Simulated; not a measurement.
# Rb3F6Tl, a composed functional: a self-consistent calculation at fixed positions

Program: an electronic-structure code (development build), plane waves with its own PAW datasets. The cell is strained, with displaced atoms. It was generated, and needn't be a real material.

## Input

Lengths are in Å, energies in eV and positions fractional. Keys for the starting density, mixing and convergence are left out.

```yaml
crystal:
  lattice:
    - [-0.003344, 6.703837, -0.002399]
    - [6.70385, -0.003344, -0.00122]
    - [3.351134, 3.351978, -4.841856]
  atoms:
    - { symbol: Rb, position: [0.522663, 0.501871, 0.977464] }
    - { symbol: F, position: [0.203879, 0.205274, 0.570207] }
    - { symbol: F, position: [0.763684, 0.785405, 0.421892] }
    - { symbol: Rb, position: [0.710838, 0.212052, 0.526632] }
    - { symbol: Rb, position: [0.259763, 0.730122, 0.489426] }
    - { symbol: F, position: [0.013058, 0.315678, 0.954532] }
    - { symbol: F, position: [0.301116, 0.981726, 0.034435] }
    - { symbol: F, position: [0.979907, 0.695885, 0.02608] }
    - { symbol: F, position: [0.72647, 0.021705, 0.999735] }
    - { symbol: Tl, position: [0.002397, 0.983345, 0.003762] }
kpoints:
  mp_grid: { grid: [2, 2, 2], shift: [0, 0, 0] }
magnetization:
  spin_polarized: false
scf:
  occupations: { method: fermi_dirac, width: 0.0167 }
hamiltonian:
  pseudopotentials: { kind: paw }
  xc:
    exchange: pbe
    correlation: pbe
    exx: { coeff: 0.207, omega: 0.211 }
basis:
  ecutwfc: 420
```

## Result

The hybrid ran on the mesh above. Its free energy and density were then corrected to a 3×3×4 mesh, by adding the change that a PBE run showed between the two meshes.

- Free energy: -26108.8639 eV per cell, -2610.8864 eV per atom (its zero depends on the PAW datasets)
- Valence electrons: 82
- k-points at the start of the run: 8
- Spin: not polarised

Electrons near each atom are the smooth valence density's integral over a sphere (radii in Å: Rb 1.40, F 0.96, Tl 1.40). The spheres may overlap, only waves up to 11 Å⁻¹ are summed, and the values aren't ionic charges.

| Atom | Electrons |
|---|---|
| Rb 1 | 7.44 |
| F 2 | 6.74 |
| F 3 | 6.77 |
| Rb 4 | 7.45 |
| Rb 5 | 7.49 |
| F 6 | 6.75 |
| F 7 | 6.75 |
| F 8 | 6.83 |
| F 9 | 6.84 |
| Tl 10 | 12.16 |

Long-wave Fourier components of the smooth valence density, as its integral over the cell times exp(-iG·r), in electrons:

| h k l | d, Å | Re | Im |
|---|---|---|---|
| 1 0 1 | 5.513 | 16.5 | 2.12 |
| 0 1 1 | 5.512 | 18.5 | -1.50 |
| 0 1 0 | 5.510 | 15.9 | 1.36 |
| 1 0 0 | 5.509 | 14.2 | 1.36 |
| 0 0 1 | 4.840 | 17.3 | 0.39 |
| 1 -1 0 | 4.743 | 8.08 | 0.29 |
| 1 1 1 | 4.738 | 10.4 | 0.19 |
| 1 -1 1 | 3.388 | 0.85 | -3.07 |
| 1 -1 -1 | 3.387 | 7.26 | -3.02 |
| 1 1 2 | 3.387 | 7.63 | 1.81 |
| 1 1 0 | 3.385 | 4.03 | 1.24 |
| 0 2 1 | 3.352 | 34.6 | 4.54 |
| 2 0 1 | 3.352 | 35.4 | 6.75 |
| 1 0 2 | 2.908 | 1.60 | 0.77 |

This state isn't known to be the ground state.
